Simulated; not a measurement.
# Br5C2H2, r2SCAN: a self-consistent calculation at fixed positions

Program: an electronic-structure code (development build), plane waves with its own PAW datasets. The cell is a crystal's, with a point defect. It was generated, and needn't be a real material.

## Input

Lengths are in Å, energies in eV and positions fractional. Keys for the starting density, mixing and convergence are left out.

```yaml
crystal:
  lattice:
    - [3.048726, 5.357121, -0.035109]
    - [-3.135154, 5.40702, -0.013749]
    - [-0.02461, -0.032501, 7.126006]
  atoms:
    - { symbol: Br, position: [0.690522, 0.936147, 0.000211] }
    - { symbol: Br, position: [0.366531, 0.694834, 0.003427] }
    - { symbol: Br, position: [0.311753, 0.045779, 0.493221] }
    - { symbol: Br, position: [0.948545, 0.350822, 0.997024] }
    - { symbol: Br, position: [0.635026, 0.306366, 0.503537] }
    - { symbol: C, position: [0.667531, 0.666215, 0.088805] }
    - { symbol: C, position: [0.318377, 0.341234, 0.592126] }
    - { symbol: H, position: [0.665627, 0.668263, 0.232187] }
    - { symbol: H, position: [0.326022, 0.335996, 0.73244] }
kpoints:
  mp_grid: { grid: [4, 4, 3], shift: [0.5, 0.5, 0.0] }
magnetization:
  spin_polarized: false
scf:
  occupations: { method: cold, width: 0.1756 }
  lower_state_search: "off"
hamiltonian:
  pseudopotentials: { kind: paw }
  xc: r2scan
total_charge: 1
basis:
  ecutwfc: 500
```

## Result

- Free energy: -14496.8091 eV per cell, -1610.7566 eV per atom (its zero depends on the PAW datasets)
- Energy extrapolated to zero smearing: -14496.8073 eV per cell
- Valence electrons: 44
- k-points at the start of the run: 24
- Spin: not polarised

Electrons near each atom are the smooth valence density's integral over a sphere (radii in Å: Br 1.40, C 1.06, H 0.66). The spheres may overlap, only waves up to 11 Å⁻¹ are summed, and the values aren't ionic charges.

| Atom | Electrons |
|---|---|
| Br 1 | 6.19 |
| Br 2 | 6.21 |
| Br 3 | 5.96 |
| Br 4 | 6.08 |
| Br 5 | 5.98 |
| C 6 | 4.20 |
| C 7 | 3.75 |
| H 8 | 0.97 |
| H 9 | 0.96 |

Long-wave Fourier components of the smooth valence density, as its integral over the cell times exp(-iG·r), in electrons:

| h k l | d, Å | Re | Im |
|---|---|---|---|
| 0 0 1 | 7.126 | 6.18 | -0.12 |
| 0 1 0 | 5.399 | -1.05 | -3.51 |
| 1 1 0 | 5.381 | -3.05 | -5.47 |
| 1 0 0 | 5.324 | -9.53 | 1.63 |
| 1 1 -1 | 4.313 | 2.30 | -5.29 |
| 0 1 1 | 4.306 | 1.35 | 11.7 |
| 0 1 -1 | 4.300 | -6.79 | 12.4 |
| 1 0 -1 | 4.287 | 0.32 | 7.20 |
| 1 1 1 | 4.276 | -5.53 | -5.23 |
| 1 0 1 | 4.244 | 7.60 | 7.68 |
| 0 0 2 | 3.563 | 18.5 | -5.09 |
| 1 2 0 | 3.125 | -1.14 | 2.03 |
| 1 -1 0 | 3.092 | 0.43 | 2.12 |
| 2 1 0 | 3.082 | -2.15 | -2.76 |

This state isn't known to be the ground state.
